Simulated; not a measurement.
# Tm6P4, r2SCAN: a self-consistent calculation at fixed positions

Program: an electronic-structure code (development build), plane waves with its own PAW datasets. The cell is a known structure type with other elements put in, then strained and with its atoms displaced. It was generated, and needn't be a real material.

## Input

Lengths are in Å, energies in eV and positions fractional. Keys for the starting density, mixing and convergence are left out.

```yaml
crystal:
  lattice:
    - [7.64249, -0.033523, -0.019175]
    - [-0.033523, 7.416872, 0.009317]
    - [-0.010114, 0.004915, 4.012824]
  atoms:
    - { symbol: Tm, position: [0.980638, 0.945448, 0.990925] }
    - { symbol: Tm, position: [0.425433, 0.510074, 0.901188] }
    - { symbol: Tm, position: [0.181247, 0.726953, 0.527335] }
    - { symbol: Tm, position: [0.341526, 0.155913, 0.440553] }
    - { symbol: Tm, position: [0.860732, 0.314834, 0.514159] }
    - { symbol: Tm, position: [0.676182, 0.834145, 0.5088] }
    - { symbol: P, position: [0.38891, 0.912698, 0.021343] }
    - { symbol: P, position: [0.090617, 0.349479, 0.062696] }
    - { symbol: P, position: [0.605118, 0.102947, 0.979669] }
    - { symbol: P, position: [0.859219, 0.615298, 0.065261] }
kpoints:
  mp_grid: { grid: [3, 3, 5], shift: [0.0, 0.0, 0.0] }
magnetization:
  spin_polarized: false
scf:
  occupations: { method: fermi_dirac }
  lower_state_search: standard
hamiltonian:
  pseudopotentials: { kind: paw }
  xc: r2scan
basis:
  ecutwfc: 500
```

## Result

- Free energy: -80577.2463 eV per cell, -8057.7246 eV per atom (its zero depends on the PAW datasets)
- Energy extrapolated to zero smearing: -80576.4018 eV per cell
- Valence electrons: 158
- k-points at the start of the run: 23
- Spin: not polarised

Electrons near each atom are the smooth valence density's integral over a sphere (radii in Å: Tm 1.40, P 1.39). The spheres may overlap, only waves up to 11 Å⁻¹ are summed, and the values aren't ionic charges.

| Atom | Electrons |
|---|---|
| Tm 1 | 21.03 |
| Tm 2 | 20.87 |
| Tm 3 | 20.98 |
| Tm 4 | 21.02 |
| Tm 5 | 20.91 |
| Tm 6 | 20.93 |
| P 7 | 4.90 |
| P 8 | 4.58 |
| P 9 | 4.74 |
| P 10 | 4.55 |

Long-wave Fourier components of the smooth valence density, as its integral over the cell times exp(-iG·r), in electrons:

| h k l | d, Å | Re | Im |
|---|---|---|---|
| 1 0 0 | 7.642 | 3.34 | -8.00 |
| 0 1 0 | 7.417 | 11.3 | 9.77 |
| 1 -1 0 | 5.346 | 9.81 | 3.61 |
| 1 1 0 | 5.299 | 12.7 | 8.89 |
| 0 0 1 | 4.013 | -27.1 | 8.21 |
| 2 0 0 | 3.821 | -3.09 | 24.9 |
| 0 2 0 | 3.708 | -11.8 | 15.4 |
| 1 0 -1 | 3.560 | 2.86 | 0.70 |
| 1 0 1 | 3.546 | 2.09 | -7.59 |
| 0 1 1 | 3.533 | -13.5 | -8.26 |
| 0 1 -1 | 3.526 | 3.08 | 15.3 |
| 2 -1 0 | 3.409 | -44.4 | -6.82 |
| 2 1 0 | 3.385 | 44.0 | -19.2 |
| 1 -2 0 | 3.348 | 25.8 | -22.7 |

This state isn't known to be the ground state.
